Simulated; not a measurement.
# Cu2F8Na4, PBE: a self-consistent calculation at fixed positions

Program: an electronic-structure code (development build), plane waves with its own PAW datasets. The cell is strained, with displaced atoms. It was generated, and needn't be a real material.

## Input

Lengths are in Å, energies in eV and positions fractional. Keys for the starting density, mixing and convergence are left out.

```yaml
crystal:
  lattice:
    - [3.31635, 0.027282, -0.012209]
    - [0.078247, 9.619936, 0.100033]
    - [-0.268446, 0.057821, 5.607151]
  atoms:
    - { symbol: Cu, position: [0.993888, 0.994175, 0.994676] }
    - { symbol: Cu, position: [0.987278, 0.503002, 0.525668] }
    - { symbol: F, position: [0.570406, 0.450197, 0.272552] }
    - { symbol: F, position: [0.438234, 0.952584, 0.234445] }
    - { symbol: F, position: [0.423752, 0.542904, 0.723005] }
    - { symbol: F, position: [0.577296, 0.047022, 0.783397] }
    - { symbol: Na, position: [0.502141, 0.184458, 0.408432] }
    - { symbol: Na, position: [0.469806, 0.687774, 0.080352] }
    - { symbol: Na, position: [0.49001, 0.824121, 0.55918] }
    - { symbol: Na, position: [0.501344, 0.330196, 0.932512] }
    - { symbol: F, position: [0.015398, 0.186783, 0.122075] }
    - { symbol: F, position: [0.977936, 0.689196, 0.37709] }
    - { symbol: F, position: [0.019316, 0.819967, 0.870582] }
    - { symbol: F, position: [0.988624, 0.317103, 0.626705] }
kpoints:
  mp_grid: { grid: [5, 2, 3], shift: [0.0, 0.5, 0.5] }
magnetization:
  spin_polarized: false
scf:
  occupations: { method: fermi_dirac }
  lower_state_search: "off"
hamiltonian:
  pseudopotentials: { kind: paw }
  xc: pbe
basis:
  ecutwfc: 420
```

## Result

- Free energy: -25671.0716 eV per cell, -1833.6480 eV per atom (its zero depends on the PAW datasets)
- Energy extrapolated to zero smearing: -25670.9331 eV per cell
- Valence electrons: 130
- k-points at the start of the run: 15
- Spin: not polarised

Electrons near each atom are the smooth valence density's integral over a sphere (radii in Å: Cu 1.40, F 0.96, Na 1.40). The spheres may overlap, only waves up to 11 Å⁻¹ are summed, and the values aren't ionic charges.

| Atom | Electrons |
|---|---|
| Cu 1 | 19.14 |
| Cu 2 | 19.10 |
| F 3 | 6.68 |
| F 4 | 6.70 |
| F 5 | 6.73 |
| F 6 | 6.71 |
| Na 7 | 8.32 |
| Na 8 | 8.31 |
| Na 9 | 8.36 |
| Na 10 | 8.37 |
| F 11 | 6.71 |
| F 12 | 6.71 |
| F 13 | 6.74 |
| F 14 | 6.72 |

Long-wave Fourier components of the smooth valence density, as the integral over the cell of the density times exp(-iG·r), in electrons:

| h k l | d, Å | Re | Im |
|---|---|---|---|
| 0 1 0 | 9.617 | 0.06 | 0.92 |
| 0 0 1 | 5.605 | 0.25 | 1.43 |
| 0 1 1 | 4.888 | 32.5 | -3.54 |
| 0 2 0 | 4.809 | 17.8 | 3.46 |
| 0 1 -1 | 4.799 | 32.6 | 1.92 |
| 0 2 1 | 3.688 | -8.61 | 6.94 |
| 0 2 -1 | 3.612 | 9.55 | -4.01 |
| 1 0 0 | 3.312 | 4.50 | 0.45 |
| 0 3 0 | 3.206 | -0.46 | 0.90 |
| 1 1 0 | 3.148 | 4.43 | 0.28 |
| 1 -1 0 | 3.115 | -4.08 | -1.43 |
| 1 0 -1 | 2.918 | 0.18 | -7.60 |
| 0 3 1 | 2.808 | 37.7 | -2.95 |
| 0 0 2 | 2.803 | 22.0 | -1.74 |

This state isn't known to be the ground state.
